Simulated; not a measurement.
# B2Ni8La2, a composed functional: a self-consistent calculation at fixed positions

Program: an electronic-structure code (development build), plane waves with its own PAW datasets. The cell is strained, with displaced atoms. It was generated, and needn't be a real material.

## Input

Lengths are in Å, energies in eV and positions fractional. Keys for the starting density, mixing and convergence are left out.

```yaml
crystal:
  lattice:
    - [2.757495, 4.637535, -0.08548]
    - [-2.597216, 4.545003, -0.209017]
    - [0.166134, -0.228656, 7.086627]
  atoms:
    - { symbol: B, position: [0.352819, 0.329167, 0.528163] }
    - { symbol: B, position: [0.686959, 0.632263, 0.503796] }
    - { symbol: Ni, position: [0.491525, 0.502483, 0.278631] }
    - { symbol: Ni, position: [0.471828, 0.999133, 0.237781] }
    - { symbol: Ni, position: [0.985511, 0.499737, 0.256991] }
    - { symbol: Ni, position: [0.003562, 0.49284, 0.738604] }
    - { symbol: Ni, position: [0.49472, 0.9942, 0.759131] }
    - { symbol: Ni, position: [0.497404, 0.52398, 0.731302] }
    - { symbol: Ni, position: [0.337181, 0.356872, 0.013209] }
    - { symbol: Ni, position: [0.653505, 0.695824, 0.002011] }
    - { symbol: La, position: [0.021594, 0.018339, 0.475241] }
    - { symbol: La, position: [0.012174, 0.981364, 0.988421] }
kpoints:
  mp_grid: { grid: [4, 4, 3], shift: [0.0, 0.0, 0.0] }
magnetization:
  spin_polarized: false
scf:
  occupations: { method: fermi_dirac }
  lower_state_search: "off"
hamiltonian:
  pseudopotentials: { kind: paw }
  xc: { exchange: rpw86, correlation: lyp }
basis:
  ecutwfc: 420
```

## Result

- Free energy: -59860.8561 eV per cell, -4988.4047 eV per atom (its zero depends on the PAW datasets)
- Energy extrapolated to zero smearing: -59860.6990 eV per cell
- Valence electrons: 172
- k-points at the start of the run: 26
- Spin: not polarised

Electrons near each atom are the smooth valence density's integral over a sphere (radii in Å: B 1.15, Ni 1.38, La 1.40). The spheres may overlap, only waves up to 11 Å⁻¹ are summed, and the values aren't ionic charges.

| Atom | Electrons |
|---|---|
| B 1 | 2.61 |
| B 2 | 2.63 |
| Ni 3 | 17.83 |
| Ni 4 | 17.87 |
| Ni 5 | 17.71 |
| Ni 6 | 17.75 |
| Ni 7 | 17.79 |
| Ni 8 | 17.87 |
| Ni 9 | 17.87 |
| Ni 10 | 18.04 |
| La 11 | 8.28 |
| La 12 | 8.30 |

Long-wave Fourier components of the smooth valence density, as its integral over the cell times exp(-iG·r), in electrons:

| h k l | d, Å | Re | Im |
|---|---|---|---|
| 0 0 1 | 7.070 | 24.2 | -1.68 |
| 1 0 0 | 4.695 | -37.4 | -5.11 |
| 1 1 0 | 4.582 | -34.6 | -6.77 |
| 0 1 0 | 4.546 | -35.6 | 4.77 |
| 1 1 -1 | 3.965 | -17.4 | 3.92 |
| 0 1 -1 | 3.958 | -1.40 | 3.63 |
| 1 0 1 | 3.927 | -15.6 | -0.78 |
| 1 0 -1 | 3.895 | -12.0 | -0.17 |
| 1 1 1 | 3.735 | -16.5 | 3.14 |
| 0 1 1 | 3.702 | -6.44 | 4.00 |
| 0 0 2 | 3.535 | -43.5 | -0.78 |
| 0 1 -2 | 2.896 | 20.0 | -1.95 |
| 1 1 -2 | 2.892 | 19.5 | 1.18 |
| 1 0 2 | 2.836 | 14.6 | 3.36 |

This state isn't known to be the ground state.
